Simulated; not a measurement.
# V2Ga2Br2, HSE06: a self-consistent calculation at fixed positions

Program: an electronic-structure code (development build), plane waves with its own PAW datasets. The cell is a known structure type with other elements put in, at an estimated volume. It was generated, and needn't be a real material.

## Input

Lengths are in Å, energies in eV and positions fractional. Keys for the starting density, mixing and convergence are left out.

```yaml
crystal:
  lattice:
    - [4.074766, 0.0, 0.0]
    - [0.0, 3.648399, 0.0]
    - [0.0, 0.0, 9.094013]
  atoms:
    - { symbol: V, position: [0.25, 0.25, 0.104] }
    - { symbol: V, position: [0.75, 0.75, 0.896] }
    - { symbol: Ga, position: [0.25, 0.75, 0.963] }
    - { symbol: Ga, position: [0.75, 0.25, 0.037] }
    - { symbol: Br, position: [0.25, 0.75, 0.328] }
    - { symbol: Br, position: [0.75, 0.25, 0.672] }
kpoints:
  mp_grid: { grid: [3, 4, 1], shift: [0, 0, 0] }
magnetization:
  spin_polarized: false
scf:
  occupations: { method: fermi_dirac }
hamiltonian:
  pseudopotentials: { kind: paw }
  xc: hse06
basis:
  ecutwfc: 420
```

## Result

The hybrid ran on the mesh above. Its free energy and density were then corrected to a 5×5×2 mesh, by adding the change that a PBE run showed between the two meshes.

- Free energy: -18954.4123 eV per cell, -3159.0687 eV per atom (its zero depends on the PAW datasets)
- Valence electrons: 66
- k-points at the start of the run: 6
- Spin: not polarised

Electrons near each atom are the smooth valence density's integral over a sphere (radii in Å: V 1.40, Ga 1.40, Br 1.40). The spheres may overlap, only waves up to 11 Å⁻¹ are summed, and the values aren't ionic charges.

| Atom | Electrons |
|---|---|
| V 1 | 12.79 |
| V 2 | 12.79 |
| Ga 3 | 13.20 |
| Ga 4 | 13.20 |
| Br 5 | 6.02 |
| Br 6 | 6.02 |

Long-wave Fourier components of the smooth valence density, as its integral over the cell times exp(-iG·r), in electrons:

| h k l | d, Å | Re | Im |
|---|---|---|---|
| 0 0 1 | 9.094 | 37.5 | 0.00 |
| 0 0 2 | 4.547 | 19.8 | 0.00 |
| 1 0 1 | 3.719 | -13.7 | 0.00 |
| 1 0 -1 | 3.719 | 13.7 | 0.00 |
| 0 1 1 | 3.386 | -9.06 | 0.00 |
| 0 1 -1 | 3.386 | 9.06 | 0.00 |
| 1 0 2 | 3.035 | -3.22 | 0.00 |
| 1 0 -2 | 3.035 | 3.22 | 0.00 |
| 0 0 3 | 3.031 | 13.9 | 0.00 |
| 0 1 2 | 2.846 | -27.5 | 0.00 |
| 0 1 -2 | 2.846 | 27.5 | 0.00 |
| 1 1 0 | 2.718 | 6.36 | 0.00 |
| 1 -1 0 | 2.718 | -6.36 | 0.00 |
| 1 1 1 | 2.604 | 2.55 | 0.00 |

This state isn't known to be the ground state.
